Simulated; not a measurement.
# Zn2HMg, a composed functional: a self-consistent calculation at fixed positions

Program: an electronic-structure code (development build), plane waves with its own PAW datasets. The cell is a crystal's, with a point defect. It was generated, and needn't be a real material.

## Input

Lengths are in Å, energies in eV and positions fractional. Keys for the starting density, mixing and convergence are left out.

```yaml
crystal:
  lattice:
    - [0.145446, 3.204389, 2.958753]
    - [3.264949, -0.003989, 3.108187]
    - [3.198413, 3.287287, 0.062547]
  atoms:
    - { symbol: Zn, position: [0.025882, 0.908645, 0.032867] }
    - { symbol: H, position: [0.298047, 0.235067, 0.232109] }
    - { symbol: Zn, position: [0.746157, 0.790666, 0.773857] }
    - { symbol: Mg, position: [0.464739, 0.572083, 0.507241] }
kpoints:
  mp_grid: { grid: [4, 3, 3], shift: [0, 0, 0] }
magnetization:
  spin_polarized: false
scf:
  occupations: { method: fermi_dirac }
hamiltonian:
  pseudopotentials: { kind: paw }
  xc: { exchange: pbesol, correlation: pbesol, exx: { coeff: 0.392 } }
basis:
  ecutwfc: 420
```

## Result

The hybrid ran on the mesh above. Its free energy and density were then corrected to a 5×5×5 mesh, by adding the change that a PBEsol run showed between the two meshes.

- Free energy: -8527.7198 eV per cell, -2131.9299 eV per atom (its zero depends on the PAW datasets)
- Valence electrons: 35
- k-points at the start of the run: 19
- Spin: not polarised

Electrons near each atom are the smooth valence density's integral over a sphere (radii in Å: Zn 1.40, H 0.66, Mg 1.40). The spheres may overlap, only waves up to 11 Å⁻¹ are summed, and the values aren't ionic charges.

| Atom | Electrons |
|---|---|
| Zn 1 | 11.21 |
| H 2 | 0.50 |
| Zn 3 | 11.34 |
| Mg 4 | 8.96 |

Long-wave Fourier components of the smooth valence density, as the integral over the cell of the density times exp(-iG·r), in electrons:

| h k l | d, Å | Re | Im |
|---|---|---|---|
| 0 1 0 | 3.705 | 3.40 | 16.8 |
| 1 1 1 | 3.694 | -1.64 | -3.85 |
| 0 0 1 | 3.589 | 2.91 | 6.78 |
| 1 0 0 | 3.467 | 1.24 | 5.18 |
| 1 0 1 | 3.246 | 5.94 | -0.62 |
| 0 1 1 | 3.152 | 5.68 | 2.95 |
| 1 1 0 | 2.996 | 5.65 | 3.84 |
| 1 1 2 | 2.292 | 19.5 | -5.50 |
| 1 2 1 | 2.251 | 15.7 | -3.36 |
| 0 1 -1 | 2.234 | 18.1 | 1.73 |
| 1 -1 0 | 2.232 | 17.1 | 0.82 |
| 2 1 1 | 2.170 | 19.5 | -2.59 |
| 1 0 -1 | 2.100 | 19.2 | 2.82 |
| 1 0 2 | 1.954 | -2.04 | -9.84 |

This state isn't known to be the ground state.
